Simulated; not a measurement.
# AuCl2, a composed functional: a self-consistent calculation at fixed positions

Program: an electronic-structure code (development build), plane waves with its own PAW datasets. The cell is a known structure type with other elements put in, at an estimated volume. It was generated, and needn't be a real material.

## Input

Lengths are in Å, energies in eV and positions fractional. Keys for the starting density, mixing and convergence are left out.

```yaml
crystal:
  lattice:
    - [3.736372, 0.0, 0.0]
    - [-1.868186, 3.235796, 0.0]
    - [-1.868186, 1.078599, 5.64823]
  atoms:
    - { symbol: Au, position: [0.0, 0.0, 0.0] }
    - { symbol: Cl, position: [0.25, 0.75, 0.75] }
    - { symbol: Cl, position: [0.75, 0.25, 0.25] }
kpoints:
  mp_grid: { grid: [6, 6, 3], shift: [0.0, 0.0, 0.5] }
magnetization:
  spin_polarized: false
scf:
  occupations: { method: fermi_dirac, width: 0.0456 }
  lower_state_search: "off"
hamiltonian:
  pseudopotentials: { kind: paw }
  xc: { exchange: { rpbe: 0.54, rpw86: 0.46 }, correlation: pbe }
basis:
  ecutwfc: 420
```

## Result

- Free energy: -15370.8298 eV per cell, -5123.6099 eV per atom (its zero depends on the PAW datasets)
- Energy extrapolated to zero smearing: -15370.8072 eV per cell
- Valence electrons: 33
- k-points at the start of the run: 34
- Spin: not polarised

Electrons near each atom are the smooth valence density's integral over a sphere (radii in Å: Au 1.40, Cl 1.28). The spheres may overlap, only waves up to 11 Å⁻¹ are summed, and the values aren't ionic charges.

| Atom | Electrons |
|---|---|
| Au 1 | 17.70 |
| Cl 2 | 6.18 |
| Cl 3 | 6.18 |

Long-wave Fourier components of the smooth valence density, as its integral over the cell times exp(-iG·r), in electrons:

| h k l | d, Å | Re | Im |
|---|---|---|---|
| 0 0 1 | 5.648 | 16.3 | 0.00 |
| 1 0 0 | 3.178 | 12.2 | 0.00 |
| 0 1 0 | 3.178 | 12.2 | 0.00 |
| 1 -1 -1 | 3.178 | 12.2 | 0.00 |
| 0 1 1 | 3.023 | 4.74 | 0.00 |
| 1 0 -1 | 3.023 | 4.74 | 0.00 |
| 1 -1 0 | 3.023 | 4.75 | 0.00 |
| 0 0 2 | 2.824 | 4.77 | 0.00 |
| 0 1 -1 | 2.571 | 15.4 | 0.00 |
| 1 0 1 | 2.571 | 15.4 | 0.00 |
| 1 -1 -2 | 2.571 | 15.4 | 0.00 |
| 0 1 2 | 2.340 | 8.93 | 0.00 |
| 1 0 -2 | 2.340 | 8.93 | 0.00 |
| 1 -1 1 | 2.340 | 8.93 | 0.00 |

This state isn't known to be the ground state.
